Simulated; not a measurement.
# HgLu, PBE: a self-consistent calculation at fixed positions

Program: an electronic-structure code (development build), plane waves with its own PAW datasets. The cell is a known structure type with other elements put in, at an estimated volume. It was generated, and needn't be a real material.

## Input

Lengths are in Å, energies in eV and positions fractional. Keys for the starting density, mixing and convergence are left out.

```yaml
crystal:
  lattice:
    - [3.303234, 0.0, 0.0]
    - [0.0, 3.303234, 0.0]
    - [0.0, 0.0, 4.377022]
  atoms:
    - { symbol: Hg, position: [0.0, 0.0, 0.0] }
    - { symbol: Lu, position: [0.5, 0.5, 0.5] }
kpoints:
  mp_grid: { grid: [5, 5, 4], shift: [0.0, 0.0, 0.0] }
magnetization:
  spin_polarized: false
scf:
  occupations: { method: fermi_dirac, width: 0.1257 }
  lower_state_search: "off"
hamiltonian:
  pseudopotentials: { kind: paw }
  xc: pbe
basis:
  ecutwfc: 420
```

## Result

- Free energy: -28546.7196 eV per cell, -14273.3598 eV per atom (its zero depends on the PAW datasets)
- Energy extrapolated to zero smearing: -28546.6955 eV per cell
- Valence electrons: 45
- k-points at the start of the run: 18
- Spin: not polarised

Electrons near each atom are the smooth valence density's integral over a sphere (radii in Å: Hg 1.40, Lu 1.40). The spheres may overlap, only waves up to 11 Å⁻¹ are summed, and the values aren't ionic charges.

| Atom | Electrons |
|---|---|
| Hg 1 | 18.69 |
| Lu 2 | 22.82 |

Long-wave Fourier components of the smooth valence density, as the integral over the cell of the density times exp(-iG·r), in electrons:

| h k l | d, Å | Re | Im |
|---|---|---|---|
| 0 0 1 | 4.377 | -4.57 | 0.00 |
| 0 1 0 | 3.303 | -4.53 | 0.00 |
| 1 0 0 | 3.303 | -4.53 | 0.00 |
| 0 1 1 | 2.637 | 26.8 | 0.00 |
| 0 1 -1 | 2.637 | 26.8 | 0.00 |
| 1 0 1 | 2.637 | 26.8 | 0.00 |
| 1 0 -1 | 2.637 | 26.8 | 0.00 |
| 1 1 0 | 2.336 | 24.1 | 0.00 |
| 1 -1 0 | 2.336 | 24.1 | 0.00 |
| 0 0 2 | 2.188 | 22.5 | 0.00 |
| 1 1 1 | 2.061 | -4.96 | 0.00 |
| 1 1 -1 | 2.061 | -4.96 | 0.00 |
| 1 -1 1 | 2.061 | -4.96 | 0.00 |
| 1 -1 -1 | 2.061 | -4.96 | 0.00 |

This state isn't known to be the ground state.
